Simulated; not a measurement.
# Hg2La, PBE: a self-consistent calculation at fixed positions

Program: an electronic-structure code (development build), plane waves with its own PAW datasets. The cell is strained, with displaced atoms. It was generated, and needn't be a real material.

## Input

Lengths are in Å, energies in eV and positions fractional. Keys for the starting density, mixing and convergence are left out.

```yaml
crystal:
  lattice:
    - [5.100251, 0.15846, 0.127108]
    - [-2.412895, 4.378438, -0.033291]
    - [0.093537, 0.025715, 3.674486]
  atoms:
    - { symbol: Hg, position: [0.347159, 0.650473, 0.385664] }
    - { symbol: Hg, position: [0.620452, 0.292552, 0.490429] }
    - { symbol: La, position: [0.985037, 0.970613, 0.01754] }
kpoints:
  mp_grid: { grid: [4, 4, 5], shift: [0.5, 0.5, 0.5] }
magnetization:
  spin_polarized: false
scf:
  occupations: { method: fermi_dirac }
  lower_state_search: "off"
hamiltonian:
  pseudopotentials: { kind: paw }
  xc: pbe
basis:
  ecutwfc: 420
```

## Result

- Free energy: -33878.2491 eV per cell, -11292.7497 eV per atom (its zero depends on the PAW datasets)
- Energy extrapolated to zero smearing: -33878.2019 eV per cell
- Valence electrons: 51
- k-points at the start of the run: 40
- Spin: not polarised

Electrons near each atom are the smooth valence density's integral over a sphere (radii in Å: Hg 1.40, La 1.40). The spheres may overlap, only waves up to 11 Å⁻¹ are summed, and the values aren't ionic charges.

| Atom | Electrons |
|---|---|
| Hg 1 | 18.65 |
| Hg 2 | 18.63 |
| La 3 | 8.17 |

Long-wave Fourier components of the smooth valence density, as its integral over the cell times exp(-iG·r), in electrons:

| h k l | d, Å | Re | Im |
|---|---|---|---|
| 1 0 0 | 4.539 | -14.2 | -1.50 |
| 0 1 0 | 4.451 | -7.08 | -1.24 |
| 1 -1 0 | 4.305 | -6.22 | 0.40 |
| 0 0 1 | 3.671 | -20.1 | -11.0 |
| 1 0 1 | 2.927 | 11.8 | 4.22 |
| 0 1 1 | 2.848 | 17.7 | 9.26 |
| 1 -1 1 | 2.845 | 18.8 | 4.23 |
| 0 1 -1 | 2.816 | 6.02 | 0.47 |
| 1 0 -1 | 2.787 | 22.7 | -5.03 |
| 1 -1 -1 | 2.744 | 5.03 | -0.77 |
| 1 1 0 | 2.635 | 23.4 | 6.74 |
| 2 -1 0 | 2.544 | 23.2 | 0.50 |
| 1 -2 0 | 2.498 | 22.8 | -6.03 |
| 2 0 0 | 2.269 | -0.46 | -0.14 |

This state isn't known to be the ground state.
